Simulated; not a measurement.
# Cr8S16Li8, PBE: a self-consistent calculation at fixed positions

Program: an electronic-structure code (development build), plane waves with its own PAW datasets. The cell is disordered. It was generated, and needn't be a real material.

## Input

Lengths are in Å, energies in eV and positions fractional. Keys for the starting density, mixing and convergence are left out.

```yaml
crystal:
  lattice:
    - [8.411775, 0.624929, -1.285054]
    - [-0.584251, 7.814397, 0.00552]
    - [0.413858, 0.931324, 8.340489]
  atoms:
    - { symbol: Cr, position: [0.700371, 0.574974, 0.12049] }
    - { symbol: Cr, position: [0.002558, 0.772418, 0.37853] }
    - { symbol: Cr, position: [0.591266, 0.262995, 0.57683] }
    - { symbol: Cr, position: [0.299081, 0.827461, 0.786775] }
    - { symbol: Cr, position: [0.498987, 0.556529, 0.716046] }
    - { symbol: Cr, position: [0.166624, 0.417189, 0.510708] }
    - { symbol: Cr, position: [0.106208, 0.680343, 0.019951] }
    - { symbol: Cr, position: [0.408581, 0.824212, 0.478212] }
    - { symbol: S, position: [0.257991, 0.642079, 0.292475] }
    - { symbol: S, position: [0.553098, 0.849786, 0.971653] }
    - { symbol: S, position: [0.891388, 0.288486, 0.548821] }
    - { symbol: S, position: [0.795933, 0.116684, 0.352522] }
    - { symbol: S, position: [0.612059, 0.835048, 0.257101] }
    - { symbol: S, position: [0.627535, 0.864025, 0.705616] }
    - { symbol: S, position: [0.375413, 0.200751, 0.781678] }
    - { symbol: S, position: [0.952237, 0.044157, 0.153092] }
    - { symbol: S, position: [0.98378, 0.480689, 0.246847] }
    - { symbol: S, position: [0.322708, 0.136311, 0.500057] }
    - { symbol: S, position: [0.335898, 0.880623, 0.118855] }
    - { symbol: S, position: [0.806677, 0.139842, 0.792091] }
    - { symbol: S, position: [0.473542, 0.390147, 0.996232] }
    - { symbol: S, position: [0.595376, 0.562163, 0.408791] }
    - { symbol: S, position: [0.52091, 0.091895, 0.328873] }
    - { symbol: S, position: [0.887197, 0.816845, 0.649004] }
    - { symbol: Li, position: [0.815531, 0.514197, 0.708872] }
    - { symbol: Li, position: [0.143251, 0.15081, 0.953128] }
    - { symbol: Li, position: [0.214319, 0.466672, 0.825749] }
    - { symbol: Li, position: [0.838332, 0.850546, 0.945081] }
    - { symbol: Li, position: [0.377657, 0.364321, 0.272871] }
    - { symbol: Li, position: [0.652374, 0.128346, 0.069033] }
    - { symbol: Li, position: [0.889184, 0.342627, 0.998495] }
    - { symbol: Li, position: [0.079363, 0.04498, 0.613345] }
kpoints:
  mp_grid: { grid: [2, 3, 2], shift: [0.5, 0.0, 0.0] }
magnetization:
  spin_polarized: false
scf:
  occupations: { method: fermi_dirac }
  lower_state_search: "off"
hamiltonian:
  pseudopotentials: { kind: paw }
  xc: pbe
basis:
  ecutwfc: 420
```

## Result

- Free energy: -43081.0010 eV per cell, -1346.2813 eV per atom (its zero depends on the PAW datasets)
- Energy extrapolated to zero smearing: -43080.2601 eV per cell
- Valence electrons: 232
- k-points at the start of the run: 6
- Spin: not polarised

Electrons near each atom are the smooth valence density's integral over a sphere (radii in Å: Cr 1.40, S 1.32, Li 1.40). The spheres may overlap, only waves up to 11 Å⁻¹ are summed, and the values aren't ionic charges.

| Atom | Electrons |
|---|---|
| Cr 1 | 12.94 |
| Cr 2 | 12.79 |
| Cr 3 | 13.09 |
| Cr 4 | 12.90 |
| Cr 5 | 12.95 |
| Cr 6 | 12.95 |
| Cr 7 | 12.94 |
| Cr 8 | 13.11 |
| S 9 | 5.38 |
| S 10 | 5.39 |
| S 11 | 5.31 |
| S 12 | 5.27 |
| S 13 | 5.42 |
| S 14 | 5.29 |
| S 15 | 5.20 |
| S 16 | 5.25 |
| S 17 | 5.24 |
| S 18 | 5.37 |
| S 19 | 5.29 |
| S 20 | 5.27 |
| S 21 | 5.25 |
| S 22 | 5.25 |
| S 23 | 5.46 |
| S 24 | 5.25 |
| Li 25 | 2.71 |
| Li 26 | 2.54 |
| Li 27 | 2.81 |
| Li 28 | 2.94 |
| Li 29 | 2.86 |
| Li 30 | 2.84 |
| Li 31 | 2.74 |
| Li 32 | 2.83 |

Long-wave Fourier components of the smooth valence density, as the integral over the cell of the density times exp(-iG·r), in electrons:

| h k l | d, Å | Re | Im |
|---|---|---|---|
| 1 0 0 | 8.495 | -22.5 | -6.42 |
| 0 0 1 | 8.317 | -22.8 | 2.61 |
| 0 1 0 | 7.790 | -10.6 | 28.9 |
| 1 0 -1 | 6.241 | -1.18 | 25.8 |
| 0 1 1 | 6.019 | 8.68 | 18.7 |
| 1 1 0 | 5.769 | 14.3 | 4.30 |
| 1 -1 0 | 5.715 | -18.0 | -2.12 |
| 1 0 1 | 5.684 | 18.5 | -12.8 |
| 0 1 -1 | 5.402 | -12.3 | 13.6 |
| 1 -1 -1 | 5.057 | 9.67 | -12.3 |
| 1 1 1 | 4.778 | 9.80 | 7.86 |
| 1 1 -1 | 4.704 | -2.43 | -20.0 |
| 1 -1 1 | 4.426 | -2.81 | -2.35 |
| 2 0 0 | 4.247 | 13.0 | -6.87 |

This state isn't known to be the ground state. Spin polarisation was switched off, and a magnetic state may lie much lower.
